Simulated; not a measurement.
# NCe, RPBE: a self-consistent calculation at fixed positions

Program: an electronic-structure code (development build), plane waves with its own PAW datasets. The cell is a known structure type with other elements put in, then strained and with its atoms displaced. It was generated, and needn't be a real material.

## Input

Lengths are in Å, energies in eV and positions fractional. Keys for the starting density, mixing and convergence are left out.

```yaml
crystal:
  lattice:
    - [-0.041639, 2.528131, 2.429845]
    - [2.566401, -0.068727, 2.456933]
    - [2.566314, 2.555133, -0.06864]
  atoms:
    - { symbol: "N", position: [0.401541, 0.527834, 0.472008] }
    - { symbol: Ce, position: [0.919602, 0.982244, 0.055467] }
kpoints:
  mp_grid: { grid: [6, 6, 6], shift: [0.0, 0.5, 0.0] }
magnetization:
  spin_polarized: false
scf:
  occupations: { method: fermi_dirac }
  lower_state_search: "off"
hamiltonian:
  pseudopotentials: { kind: paw }
  xc: rpbe
basis:
  ecutwfc: 420
```

## Result

- Free energy: -6973.6248 eV per cell, -3486.8124 eV per atom (its zero depends on the PAW datasets)
- Energy extrapolated to zero smearing: -6973.5685 eV per cell
- Valence electrons: 17
- k-points at the start of the run: 108
- Spin: not polarised

Electrons near each atom are the smooth valence density's integral over a sphere (radii in Å: N 1.02, Ce 1.40). The spheres may overlap, only waves up to 11 Å⁻¹ are summed, and the values aren't ionic charges.

| Atom | Electrons |
|---|---|
| N 1 | 4.81 |
| Ce 2 | 9.48 |

Long-wave Fourier components of the smooth valence density, as its integral over the cell times exp(-iG·r), in electrons:

| h k l | d, Å | Re | Im |
|---|---|---|---|
| 0 0 1 | 2.977 | 0.84 | -2.16 |
| 0 1 0 | 2.976 | 1.07 | 1.12 |
| 1 0 0 | 2.933 | 1.07 | 0.14 |
| 1 1 1 | 2.870 | 1.36 | -0.83 |
| 0 1 1 | 2.587 | 6.36 | -0.79 |
| 1 0 1 | 2.574 | 5.43 | 2.71 |
| 1 1 0 | 2.476 | 5.10 | 2.99 |
| 1 -1 0 | 1.840 | 2.03 | 1.57 |
| 0 1 -1 | 1.820 | 2.32 | -0.21 |
| 1 1 2 | 1.810 | 1.94 | 1.13 |
| 1 0 -1 | 1.804 | 2.01 | 1.29 |
| 1 2 1 | 1.774 | 2.06 | 0.92 |
| 2 1 1 | 1.752 | 0.92 | 1.84 |
| 1 -1 1 | 1.569 | -0.58 | -0.93 |

This state isn't known to be the ground state.
